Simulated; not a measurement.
# Sn6Ti10, PBE: a self-consistent calculation at fixed positions

Program: an electronic-structure code (development build), plane waves with its own PAW datasets. The cell is a slab in vacuum. It was generated, and needn't be a real material.

## Input

Lengths are in Å, energies in eV and positions fractional. Keys for the starting density, mixing and convergence are left out.

```yaml
crystal:
  lattice:
    - [5.490664, 0.0, 0.0]
    - [0.123839, 8.260971, 0.0]
    - [0.0, 0.0, 23.24724748]
  atoms:
    - { symbol: Sn, position: [0.251352, 0.351219, 0.49785285] }
    - { symbol: Sn, position: [0.75956, 0.549069, 0.37269977] }
    - { symbol: Sn, position: [0.212037, 0.966455, 0.36563469] }
    - { symbol: Sn, position: [0.699584, 0.141797, 0.51100184] }
    - { symbol: Sn, position: [0.260088, 0.96129, 0.63436532] }
    - { symbol: Sn, position: [0.808036, 0.541322, 0.62158981] }
    - { symbol: Ti, position: [0.999946, 0.237864, 0.412258], spin: 1.0 }
    - { symbol: Ti, position: [0.438967, 0.263904, 0.60286735], spin: 1.0 }
    - { symbol: Ti, position: [0.960159, 0.256514, 0.61453096], spin: 1.0 }
    - { symbol: Ti, position: [0.477377, 0.252985, 0.40153588], spin: 1.0 }
    - { symbol: Ti, position: [0.195029, 0.993091, 0.51026499], spin: 1.0 }
    - { symbol: Ti, position: [0.764705, 0.906317, 0.57751865], spin: -1.0 }
    - { symbol: Ti, position: [0.240881, 0.633424, 0.56993536], spin: -1.0 }
    - { symbol: Ti, position: [0.722187, 0.50057, 0.50548361], spin: -1.0 }
    - { symbol: Ti, position: [0.233974, 0.637816, 0.43608397], spin: -1.0 }
    - { symbol: Ti, position: [0.721574, 0.862085, 0.44206439], spin: -1.0 }
kpoints:
  mp_grid: { grid: [4, 2, 1], shift: [0.0, 0.0, 0.0] }
magnetization:
  spin_polarized: true
scf:
  occupations: { method: cold, width: 0.2762 }
hamiltonian:
  pseudopotentials: { kind: paw }
  xc: pbe
efield:
  axis: 3
  dipole_correction: true
basis:
  ecutwfc: 420
```

## Result

- Free energy: -61136.2698 eV per cell, -3821.0169 eV per atom (its zero depends on the PAW datasets)
- Energy extrapolated to zero smearing: -61136.2682 eV per cell
- Valence electrons: 204
- k-points at the start of the run: 6
- Spin: collinear

Electrons near each atom are the smooth valence density's integral over a sphere (radii in Å: Sn 1.40, Ti 1.40). The spheres may overlap, only waves up to 11 Å⁻¹ are summed, and the values aren't ionic charges. The spin moments are the program's own, from other spheres that don't overlap.

| Atom | Electrons | Spin moment, μB |
|---|---|---|
| Sn 1 | 12.62 | 0.01 |
| Sn 2 | 12.19 | 0.03 |
| Sn 3 | 12.20 | 0.03 |
| Sn 4 | 12.61 | 0.01 |
| Sn 5 | 12.29 | 0.02 |
| Sn 6 | 12.42 | 0.01 |
| Ti 7 | 10.87 | -0.08 |
| Ti 8 | 10.83 | -0.08 |
| Ti 9 | 10.84 | -0.08 |
| Ti 10 | 10.77 | 0.01 |
| Ti 11 | 10.61 | -0.36 |
| Ti 12 | 10.67 | -0.50 |
| Ti 13 | 10.55 | -0.53 |
| Ti 14 | 10.62 | -0.11 |
| Ti 15 | 10.51 | -0.53 |
| Ti 16 | 10.49 | -0.68 |

Long-wave Fourier components of the smooth valence density, as its integral over the cell times exp(-iG·r), in electrons:

| h k l | d, Å | Re | Im |
|---|---|---|---|
| 0 0 1 | 23.247 | -171 | 5.20 |
| 0 0 2 | 11.624 | 90.7 | -7.53 |
| 0 1 0 | 8.261 | 1.82 | -19.7 |
| 0 1 1 | 7.784 | 1.83 | 19.0 |
| 0 1 -1 | 7.784 | -2.84 | 16.3 |
| 0 0 3 | 7.749 | -7.27 | 5.79 |
| 0 1 2 | 6.734 | -4.57 | -14.3 |
| 0 1 -2 | 6.734 | 0.73 | -10.2 |
| 0 0 4 | 5.812 | -40.7 | -1.04 |
| 0 1 3 | 5.652 | 3.08 | 7.27 |
| 0 1 -3 | 5.652 | 1.87 | 3.12 |
| 1 0 0 | 5.490 | 6.11 | -3.42 |
| 1 0 1 | 5.343 | -4.34 | 3.78 |
| 1 0 -1 | 5.343 | -3.12 | 0.07 |

This state isn't known to be the ground state.
